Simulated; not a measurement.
# IrB3Ce, r2SCAN: a self-consistent calculation at fixed positions

Program: an electronic-structure code (development build), plane waves with its own PAW datasets. The cell is a known structure type with other elements put in, then strained and with its atoms displaced. It was generated, and needn't be a real material.

## Input

Lengths are in Å, energies in eV and positions fractional. Keys for the starting density, mixing and convergence are left out.

```yaml
crystal:
  lattice:
    - [0.038465, 3.63618, 0.045236]
    - [3.748611, 0.038465, -0.07224]
    - [1.976524, 1.785358, -4.391978]
  atoms:
    - { symbol: Ir, position: [0.022803, 0.026627, 0.005343] }
    - { symbol: B, position: [0.770103, 0.743864, 0.479913] }
    - { symbol: B, position: [0.630013, 0.096384, 0.806211] }
    - { symbol: B, position: [0.121978, 0.59201, 0.806918] }
    - { symbol: Ce, position: [0.306581, 0.30744, 0.317169] }
kpoints:
  mp_grid: { grid: [5, 5, 4], shift: [0.5, 0.0, 0.5] }
magnetization:
  spin_polarized: false
scf:
  occupations: { method: cold, width: 0.1829 }
  lower_state_search: standard
hamiltonian:
  pseudopotentials: { kind: paw }
  xc: r2scan
basis:
  ecutwfc: 500
```

## Result

- Free energy: -19007.4423 eV per cell, -3801.4885 eV per atom (its zero depends on the PAW datasets)
- Energy extrapolated to zero smearing: -19007.4450 eV per cell
- Valence electrons: 38
- k-points at the start of the run: 50
- Spin: not polarised

Electrons near each atom are the smooth valence density's integral over a sphere (radii in Å: Ir 1.40, B 1.15, Ce 1.40). The spheres may overlap, only waves up to 11 Å⁻¹ are summed, and the values aren't ionic charges.

| Atom | Electrons |
|---|---|
| Ir 1 | 17.02 |
| B 2 | 2.80 |
| B 3 | 3.06 |
| B 4 | 3.04 |
| Ce 5 | 9.63 |

Long-wave Fourier components of the smooth valence density, as its integral over the cell times exp(-iG·r), in electrons:

| h k l | d, Å | Re | Im |
|---|---|---|---|
| 0 0 1 | 4.375 | 9.33 | -3.64 |
| 0 1 1 | 3.493 | 7.39 | 0.09 |
| 0 1 0 | 3.397 | 9.02 | -5.52 |
| 1 0 0 | 3.387 | 9.44 | -5.13 |
| 1 0 1 | 3.327 | 6.96 | 0.33 |
| 1 1 1 | 2.637 | 10.2 | -1.06 |
| 1 -1 0 | 2.581 | 10.7 | 0.52 |
| 0 1 2 | 2.346 | 9.34 | -0.03 |
| 1 0 -1 | 2.303 | 9.38 | -1.43 |
| 1 1 2 | 2.268 | 5.02 | -6.32 |
| 1 -1 -1 | 2.267 | 5.12 | 4.23 |
| 0 1 -1 | 2.260 | 9.05 | -1.61 |
| 1 1 0 | 2.249 | 3.92 | 0.81 |
| 1 0 2 | 2.248 | 8.71 | 0.10 |

This state isn't known to be the ground state.
